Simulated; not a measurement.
# Au12Zn4, revPBE: a self-consistent calculation at fixed positions

Program: an electronic-structure code (development build), plane waves with its own PAW datasets. The cell matches entry 1510520 of the Crystallography Open Database, at 0.978 times its volume per atom.

## Input

Lengths are in Å, energies in eV and positions fractional. Keys for the starting density, mixing and convergence are left out.

```yaml
crystal:
  lattice:
    - [0.0, 5.543089, 0.0]
    - [8.262528, -2.771545, 0.0]
    - [0.0, 0.0, -5.552022]
  atoms:
    - { symbol: Au, position: [0.5, 0.5, 0.75] }
    - { symbol: Au, position: [0.0, 0.5, 0.25] }
    - { symbol: Au, position: [0.5, 0.5, 0.25] }
    - { symbol: Au, position: [0.0, 0.5, 0.75] }
    - { symbol: Zn, position: [0.364, 0.728, 0.0] }
    - { symbol: Zn, position: [0.136, 0.272, 0.5] }
    - { symbol: Zn, position: [0.636, 0.272, 0.0] }
    - { symbol: Zn, position: [0.864, 0.728, 0.5] }
    - { symbol: Au, position: [0.166, 0.332, 0.0] }
    - { symbol: Au, position: [0.334, 0.668, 0.5] }
    - { symbol: Au, position: [0.834, 0.668, 0.0] }
    - { symbol: Au, position: [0.666, 0.332, 0.5] }
    - { symbol: Au, position: [0.19, 0.0, 0.69] }
    - { symbol: Au, position: [0.31, 0.0, 0.19] }
    - { symbol: Au, position: [0.81, 0.0, 0.31] }
    - { symbol: Au, position: [0.69, 0.0, 0.81] }
kpoints:
  mp_grid: { grid: [4, 2, 3], shift: [0.0, 0.5, 0.0] }
magnetization:
  spin_polarized: false
scf:
  occupations: { method: cold, width: 0.141 }
  lower_state_search: "off"
hamiltonian:
  pseudopotentials: { kind: paw }
  xc: revpbe
basis:
  ecutwfc: 420
```

## Result

- Free energy: -171191.1525 eV per cell, -10699.4470 eV per atom (its zero depends on the PAW datasets)
- Energy extrapolated to zero smearing: -171191.1513 eV per cell
- Valence electrons: 276
- k-points at the start of the run: 8
- Spin: not polarised

Electrons near each atom are the smooth valence density's integral over a sphere (radii in Å: Au 1.40, Zn 1.40). The spheres may overlap, only waves up to 11 Å⁻¹ are summed, and the values aren't ionic charges.

| Atom | Electrons |
|---|---|
| Au 1 | 18.76 |
| Au 2 | 18.76 |
| Au 3 | 18.76 |
| Au 4 | 18.76 |
| Zn 5 | 11.36 |
| Zn 6 | 11.36 |
| Zn 7 | 11.36 |
| Zn 8 | 11.36 |
| Au 9 | 18.47 |
| Au 10 | 18.47 |
| Au 11 | 18.47 |
| Au 12 | 18.47 |
| Au 13 | 17.78 |
| Au 14 | 17.78 |
| Au 15 | 17.78 |
| Au 16 | 17.78 |

Long-wave Fourier components of the smooth valence density, as its integral over the cell times exp(-iG·r), in electrons:

| h k l | d, Å | Re | Im |
|---|---|---|---|
| 0 1 0 | 8.262 | -41.0 | 0.00 |
| 0 2 0 | 4.131 | 49.0 | 0.00 |
| 1 0 1 | 3.817 | -4.23 | 0.00 |
| 1 0 -1 | 3.817 | -4.23 | 0.00 |
| 1 -1 1 | 3.817 | -4.24 | 0.00 |
| 1 -1 -1 | 3.817 | -4.24 | 0.00 |
| 1 -2 1 | 3.195 | -26.9 | 0.00 |
| 1 -2 -1 | 3.195 | -26.9 | 0.00 |
| 1 1 1 | 3.195 | -26.9 | 0.00 |
| 1 1 -1 | 3.195 | -26.9 | 0.00 |
| 0 0 2 | 2.776 | 0.45 | 0.00 |
| 2 -1 0 | 2.772 | 0.50 | 0.00 |
| 0 3 0 | 2.754 | 56.1 | 0.00 |
| 0 1 2 | 2.631 | -13.4 | 0.00 |

This state isn't known to be the ground state.
